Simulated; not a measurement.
# Sn4Rh4, r2SCANh: a self-consistent calculation at fixed positions

Program: an electronic-structure code (development build), plane waves with its own PAW datasets. The cell is strained, with displaced atoms. It was generated, and needn't be a real material.

## Input

Lengths are in Å, energies in eV and positions fractional. Keys for the starting density, mixing and convergence are left out.

```yaml
crystal:
  lattice:
    - [5.02374, -0.012647, -0.05837]
    - [-0.012647, 5.069679, 0.025518]
    - [-0.05837, 0.025518, 4.985746]
  atoms:
    - { symbol: Sn, position: [0.824276, 0.82303, 0.835772] }
    - { symbol: Sn, position: [0.64965, 0.154294, 0.340059] }
    - { symbol: Sn, position: [0.348246, 0.64642, 0.170339] }
    - { symbol: Sn, position: [0.157669, 0.339082, 0.658067] }
    - { symbol: Rh, position: [0.138792, 0.134236, 0.13756] }
    - { symbol: Rh, position: [0.363729, 0.865079, 0.646423] }
    - { symbol: Rh, position: [0.655774, 0.353681, 0.854039] }
    - { symbol: Rh, position: [0.857119, 0.63953, 0.335428] }
kpoints:
  mp_grid: { grid: [2, 2, 2], shift: [0, 0, 0] }
magnetization:
  spin_polarized: false
scf:
  occupations: { method: gaussian, width: 0.0379 }
hamiltonian:
  pseudopotentials: { kind: paw }
  xc: r2scanh
basis:
  ecutwfc: 500
```

## Result

The hybrid ran on the mesh above. Its free energy and density were then corrected to a 4×4×4 mesh, by adding the change that an r2SCAN run showed between the two meshes.

- Free energy: -49816.4472 eV per cell, -6227.0559 eV per atom (its zero depends on the PAW datasets)
- Valence electrons: 124
- k-points at the start of the run: 8
- Spin: not polarised

Electrons near each atom are the smooth valence density's integral over a sphere (radii in Å: Sn 1.40, Rh 1.40). The spheres may overlap, only waves up to 11 Å⁻¹ are summed, and the values aren't ionic charges.

| Atom | Electrons |
|---|---|
| Sn 1 | 12.63 |
| Sn 2 | 12.58 |
| Sn 3 | 12.56 |
| Sn 4 | 12.55 |
| Rh 5 | 16.53 |
| Rh 6 | 16.60 |
| Rh 7 | 16.60 |
| Rh 8 | 16.59 |

Long-wave Fourier components of the smooth valence density, as the integral over the cell of the density times exp(-iG·r), in electrons:

| h k l | d, Å | Re | Im |
|---|---|---|---|
| 0 1 0 | 5.069 | -0.27 | -0.12 |
| 1 0 0 | 5.023 | -1.14 | 1.85 |
| 0 0 1 | 4.984 | 1.02 | -0.72 |
| 1 0 -1 | 3.580 | 2.20 | 8.83 |
| 1 -1 0 | 3.577 | -0.35 | -7.07 |
| 0 1 1 | 3.572 | 0.17 | -5.02 |
| 1 1 0 | 3.559 | -2.68 | -8.93 |
| 0 1 -1 | 3.537 | -1.87 | -6.96 |
| 1 0 1 | 3.498 | 1.11 | -5.48 |
| 1 -1 -1 | 2.939 | 16.2 | 1.35 |
| 1 1 -1 | 2.910 | 12.2 | -0.91 |
| 1 1 1 | 2.884 | 16.0 | -1.56 |
| 1 -1 1 | 2.874 | 14.6 | -3.60 |
| 0 2 0 | 2.535 | -17.8 | -1.59 |

This state isn't known to be the ground state.
